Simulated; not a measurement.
# O6Tb2H6, PBE +U: a self-consistent calculation at fixed positions

Program: an electronic-structure code (development build), plane waves with its own PAW datasets. The cell is a slab in vacuum. It was generated, and needn't be a real material.

## Input

Lengths are in Å, energies in eV and positions fractional. Keys for the starting density, mixing and convergence are left out.

```yaml
crystal:
  lattice:
    - [6.04193, 0.0, 0.0]
    - [-0.005515, 3.669953, 0.0]
    - [0.0, 0.0, 21.66002667]
  atoms:
    - { symbol: O, position: [0.995935, 0.259236, 0.52432337] }
    - { symbol: O, position: [0.242617, 0.7544, 0.44702996] }
    - { symbol: O, position: [0.618599, 0.272843, 0.59840489] }
    - { symbol: O, position: [0.26889, 0.770892, 0.57788505] }
    - { symbol: O, position: [0.538933, 0.257161, 0.40466481] }
    - { symbol: O, position: [0.649426, 0.765283, 0.5048423] }
    - { symbol: Tb, position: [0.388104, 0.268628, 0.50912092], spin: 6.0 }
    - { symbol: Tb, position: [0.882587, 0.766901, 0.59265474], spin: 6.0 }
    - { symbol: H, position: [0.894442, 0.267704, 0.49447011] }
    - { symbol: H, position: [0.099425, 0.758907, 0.4594797] }
    - { symbol: H, position: [0.098895, 0.248113, 0.39242796] }
    - { symbol: H, position: [0.375173, 0.776014, 0.60757204] }
    - { symbol: H, position: [0.688255, 0.249316, 0.39355375] }
    - { symbol: H, position: [0.687455, 0.75831, 0.46047963] }
kpoints:
  mp_grid: { grid: [3, 5, 1], shift: [0.5, 0.5, 0.0] }
magnetization:
  spin_polarized: true
scf:
  occupations: { method: fermi_dirac }
hamiltonian:
  pseudopotentials: { kind: paw }
  xc: pbe
  hubbard:
    sites: [{ species: Tb, l: f, u_eff: 5.54 }]
    projectors: all-electron-ortho-atomic
efield:
  axis: 3
  dipole_correction: true
basis:
  ecutwfc: 420
```

## Result

- Free energy: -23389.8346 eV per cell, -1670.7025 eV per atom (its zero depends on the PAW datasets)
- Energy extrapolated to zero smearing: -23389.7713 eV per cell
- Valence electrons: 80
- k-points at the start of the run: 8
- Spin: collinear
- Total spin moment of the cell: about 12.0 μB

Electrons near each atom are the smooth valence density's integral over a sphere (radii in Å: O 0.95, Tb 1.40, H 0.66). The spheres may overlap, only waves up to 11 Å⁻¹ are summed, and the values aren't ionic charges. The spin moments are the program's own, from other spheres that don't overlap.

| Atom | Electrons | Spin moment, μB |
|---|---|---|
| O 1 | 5.94 | -0.01 |
| O 2 | 5.82 | -0.03 |
| O 3 | 5.56 | -0.13 |
| O 4 | 5.92 | -0.01 |
| O 5 | 5.70 | -0.14 |
| O 6 | 5.85 | -0.02 |
| Tb 7 | 16.69 | 5.92 |
| Tb 8 | 16.63 | 5.92 |
| H 9 | 1.28 | 0.00 |
| H 10 | 1.25 | 0.00 |
| H 11 | 0.41 | 0.57 |
| H 12 | 1.22 | 0.00 |
| H 13 | 1.15 | 0.00 |
| H 14 | 1.00 | 0.00 |

Long-wave Fourier components of the smooth valence density, as its integral over the cell times exp(-iG·r), in electrons:

| h k l | d, Å | Re | Im |
|---|---|---|---|
| 0 0 1 | 21.660 | -72.2 | 12.2 |
| 0 0 2 | 10.830 | 51.8 | -20.2 |
| 0 0 3 | 7.220 | -26.5 | 21.6 |
| 1 0 0 | 6.042 | -7.79 | -0.65 |
| 1 0 1 | 5.820 | 2.11 | 8.30 |
| 1 0 -1 | 5.820 | 13.4 | -3.73 |
| 0 0 4 | 5.415 | 4.75 | -16.8 |
| 1 0 2 | 5.276 | 1.42 | -16.2 |
| 1 0 -2 | 5.276 | -16.9 | 3.56 |
| 1 0 3 | 4.634 | -1.49 | 21.0 |
| 1 0 -3 | 4.634 | 17.1 | 0.32 |
| 0 0 5 | 4.332 | 7.31 | 8.35 |
| 1 0 4 | 4.032 | -1.70 | -20.4 |
| 1 0 -4 | 4.032 | -14.6 | -5.60 |

This state isn't known to be the ground state. An open f shell has many self-consistent states, and a run often ends in a higher one.
